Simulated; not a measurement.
# CaInB2F6, a composed functional: a self-consistent calculation at fixed positions

Program: an electronic-structure code (development build), plane waves with its own PAW datasets. The cell is a known structure type with other elements put in, at an estimated volume, with no exact symmetry. It was generated, and needn't be a real material.

## Input

Lengths are in Å, energies in eV and positions fractional. Keys for the starting density, mixing and convergence are left out.

```yaml
crystal:
  lattice:
    - [2.52745574, 4.42806506, -0.02045345]
    - [-2.45397886, 4.38564236, 0.06787118]
    - [-2.57592287, 1.47794164, 5.61708533]
  atoms:
    - { symbol: Ca, position: [0.968062, 0.026678, 0.947473] }
    - { symbol: In, position: [0.543317, 0.97615, 0.506692] }
    - { symbol: B, position: [0.24251, 0.516609, 0.714302] }
    - { symbol: B, position: [0.75146, 0.507757, 0.269835] }
    - { symbol: F, position: [0.50912, 0.255705, 0.701947] }
    - { symbol: F, position: [0.291836, 0.80153, 0.7119] }
    - { symbol: F, position: [0.94905, 0.50913, 0.74515] }
    - { symbol: F, position: [0.519431, 0.811202, 0.257631] }
    - { symbol: F, position: [0.693635, 0.253205, 0.273901] }
    - { symbol: F, position: [0.070392, 0.45986, 0.299668] }
kpoints:
  mp_grid: { grid: [4, 5, 3], shift: [0.5, 0.5, 0.5] }
magnetization:
  spin_polarized: false
scf:
  occupations: { method: cold, width: 0.0651 }
  lower_state_search: "off"
hamiltonian:
  pseudopotentials: { kind: paw }
  xc: { exchange: r2scan, correlation: pbe }
basis:
  ecutwfc: 500
```

## Result

- Free energy: -12598.0749 eV per cell, -1259.8075 eV per atom (its zero depends on the PAW datasets)
- Energy extrapolated to zero smearing: -12598.0743 eV per cell
- Valence electrons: 71
- k-points at the start of the run: 30
- Spin: not polarised

Electrons near each atom are the smooth valence density's integral over a sphere (radii in Å: Ca 1.40, In 1.40, B 1.15, F 0.96). The spheres may overlap, only waves up to 11 Å⁻¹ are summed, and the values aren't ionic charges.

| Atom | Electrons |
|---|---|
| Ca 1 | 8.48 |
| In 2 | 11.87 |
| B 3 | 4.37 |
| B 4 | 4.83 |
| F 5 | 6.95 |
| F 6 | 6.83 |
| F 7 | 6.88 |
| F 8 | 6.94 |
| F 9 | 6.88 |
| F 10 | 6.83 |

Long-wave Fourier components of the smooth valence density, as its integral over the cell times exp(-iG·r), in electrons:

| h k l | d, Å | Re | Im |
|---|---|---|---|
| 0 0 1 | 5.562 | -10.7 | 2.97 |
| 1 1 0 | 4.248 | -5.97 | 0.46 |
| 0 1 1 | 4.204 | -2.69 | 0.58 |
| 1 0 0 | 4.199 | -6.62 | 4.12 |
| 1 1 1 | 3.914 | 8.59 | 2.05 |
| 1 0 -1 | 3.910 | 5.64 | -2.92 |
| 0 1 0 | 3.769 | 4.03 | -1.22 |
| 0 1 2 | 3.051 | 22.4 | 0.96 |
| 1 1 -1 | 3.012 | 17.7 | -6.13 |
| 1 0 1 | 2.979 | 21.3 | 2.91 |
| 0 0 2 | 2.781 | -18.6 | 1.89 |
| 1 0 -2 | 2.685 | 4.00 | -6.80 |
| 1 1 2 | 2.675 | 1.18 | 2.89 |
| 0 1 -1 | 2.592 | 0.79 | -1.80 |

This state isn't known to be the ground state.
